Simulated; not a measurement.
# Zn3NiC4, r2SCAN: a self-consistent calculation at fixed positions

Program: an electronic-structure code (development build), plane waves with its own PAW datasets. The cell is a known structure type with other elements put in, at an estimated volume. It was generated, and needn't be a real material.

## Input

Lengths are in Å, energies in eV and positions fractional. Keys for the starting density, mixing and convergence are left out.

```yaml
crystal:
  lattice:
    - [0.0, 4.1615088, 0.0]
    - [3.21938822, 0.0, 0.0]
    - [1.60969411, 2.0807544, -5.70554082]
  atoms:
    - { symbol: Zn, position: [0.0, 0.5, 0.0] }
    - { symbol: Zn, position: [0.68806, 0.68806, 0.62388] }
    - { symbol: Zn, position: [0.31194, 0.31194, 0.37612] }
    - { symbol: Ni, position: [0.5, 0.0, 0.0] }
    - { symbol: C, position: [0.04146, 0.87509, 0.24982] }
    - { symbol: C, position: [0.70872, 0.87509, 0.24982] }
    - { symbol: C, position: [0.95854, 0.12491, 0.75018] }
    - { symbol: C, position: [0.29128, 0.12491, 0.75018] }
kpoints:
  mp_grid: { grid: [5, 6, 3], shift: [0.0, 0.0, 0.5] }
magnetization:
  spin_polarized: false
scf:
  occupations: { method: fermi_dirac }
  lower_state_search: "off"
hamiltonian:
  pseudopotentials: { kind: paw }
  xc: r2scan
basis:
  ecutwfc: 500
```

## Result

- Free energy: -16822.4026 eV per cell, -2102.8003 eV per atom (its zero depends on the PAW datasets)
- Energy extrapolated to zero smearing: -16822.3547 eV per cell
- Valence electrons: 70
- k-points at the start of the run: 46
- Spin: not polarised

Electrons near each atom are the smooth valence density's integral over a sphere (radii in Å: Zn 1.40, Ni 1.38, C 1.06). The spheres may overlap, only waves up to 11 Å⁻¹ are summed, and the values aren't ionic charges.

| Atom | Electrons |
|---|---|
| Zn 1 | 11.75 |
| Zn 2 | 11.57 |
| Zn 3 | 11.57 |
| Ni 4 | 18.56 |
| C 5 | 4.26 |
| C 6 | 4.26 |
| C 7 | 4.26 |
| C 8 | 4.26 |

Long-wave Fourier components of the smooth valence density, as its integral over the cell times exp(-iG·r), in electrons:

| h k l | d, Å | Re | Im |
|---|---|---|---|
| 0 0 1 | 5.705 | 12.0 | 0.00 |
| 1 0 0 | 3.910 | -8.78 | 0.00 |
| 1 0 1 | 3.910 | -8.78 | 0.00 |
| 0 1 0 | 3.098 | 5.65 | 0.00 |
| 0 1 1 | 3.098 | 5.65 | 0.00 |
| 0 0 2 | 2.853 | 12.8 | 0.00 |
| 1 0 2 | 2.808 | 6.81 | 0.00 |
| 1 0 -1 | 2.808 | 6.81 | 0.00 |
| 1 1 1 | 2.546 | -1.02 | 0.00 |
| 1 -1 0 | 2.546 | -1.02 | 0.00 |
| 0 1 2 | 2.457 | 13.3 | 0.00 |
| 0 1 -1 | 2.457 | 13.3 | 0.00 |
| 1 1 0 | 2.325 | -29.2 | 0.00 |
| 1 1 2 | 2.325 | -29.2 | 0.00 |

This state isn't known to be the ground state.
